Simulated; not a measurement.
# Sn2Ta6, PBE: a self-consistent calculation at fixed positions

Program: an electronic-structure code (development build), plane waves with its own PAW datasets. The cell is a known structure type with other elements put in, at an estimated volume. It was generated, and needn't be a real material.

## Input

Lengths are in Å, energies in eV and positions fractional. Keys for the starting density, mixing and convergence are left out.

```yaml
crystal:
  lattice:
    - [5.217475, 0.0, 0.0]
    - [0.0, 5.217475, 0.0]
    - [0.0, 0.0, 5.217475]
  atoms:
    - { symbol: Sn, position: [0.0, 0.0, 0.0] }
    - { symbol: Sn, position: [0.5, 0.5, 0.5] }
    - { symbol: Ta, position: [0.25, 0.0, 0.5] }
    - { symbol: Ta, position: [0.5, 0.75, 0.0] }
    - { symbol: Ta, position: [0.75, 0.0, 0.5] }
    - { symbol: Ta, position: [0.5, 0.25, 0.0] }
    - { symbol: Ta, position: [0.0, 0.5, 0.75] }
    - { symbol: Ta, position: [0.0, 0.5, 0.25] }
kpoints:
  mp_grid: { grid: [4, 4, 4], shift: [0.0, 0.0, 0.0] }
magnetization:
  spin_polarized: false
scf:
  occupations: { method: fermi_dirac }
  lower_state_search: "off"
hamiltonian:
  pseudopotentials: { kind: paw }
  xc: pbe
basis:
  ecutwfc: 420
```

## Result

- Free energy: -71642.0893 eV per cell, -8955.2612 eV per atom (its zero depends on the PAW datasets)
- Energy extrapolated to zero smearing: -71641.9575 eV per cell
- Valence electrons: 106
- k-points at the start of the run: 10
- Spin: not polarised

Electrons near each atom are the smooth valence density's integral over a sphere (radii in Å: Sn 1.40, Ta 1.40). The spheres may overlap, only waves up to 11 Å⁻¹ are summed, and the values aren't ionic charges.

| Atom | Electrons |
|---|---|
| Sn 1 | 12.71 |
| Sn 2 | 12.71 |
| Ta 3 | 11.40 |
| Ta 4 | 11.40 |
| Ta 5 | 11.40 |
| Ta 6 | 11.40 |
| Ta 7 | 11.40 |
| Ta 8 | 11.40 |

Long-wave Fourier components of the smooth valence density, as its integral over the cell times exp(-iG·r), in electrons:

| h k l | d, Å | Re | Im |
|---|---|---|---|
| 0 1 1 | 3.689 | 2.78 | 0.00 |
| 0 1 -1 | 3.689 | 2.78 | 0.00 |
| 1 0 1 | 3.689 | 2.78 | 0.00 |
| 1 0 -1 | 3.689 | 2.78 | 0.00 |
| 1 1 0 | 3.689 | 2.78 | 0.00 |
| 1 -1 0 | 3.689 | 2.78 | 0.00 |
| 0 0 2 | 2.609 | 25.3 | 0.00 |
| 0 2 0 | 2.609 | 25.3 | 0.00 |
| 2 0 0 | 2.609 | 25.3 | 0.00 |
| 0 1 2 | 2.333 | 18.2 | 0.00 |
| 0 1 -2 | 2.333 | 18.2 | 0.00 |
| 0 2 1 | 2.333 | -18.2 | 0.00 |
| 0 2 -1 | 2.333 | -18.2 | 0.00 |
| 1 0 2 | 2.333 | -18.2 | 0.00 |

This state isn't known to be the ground state.
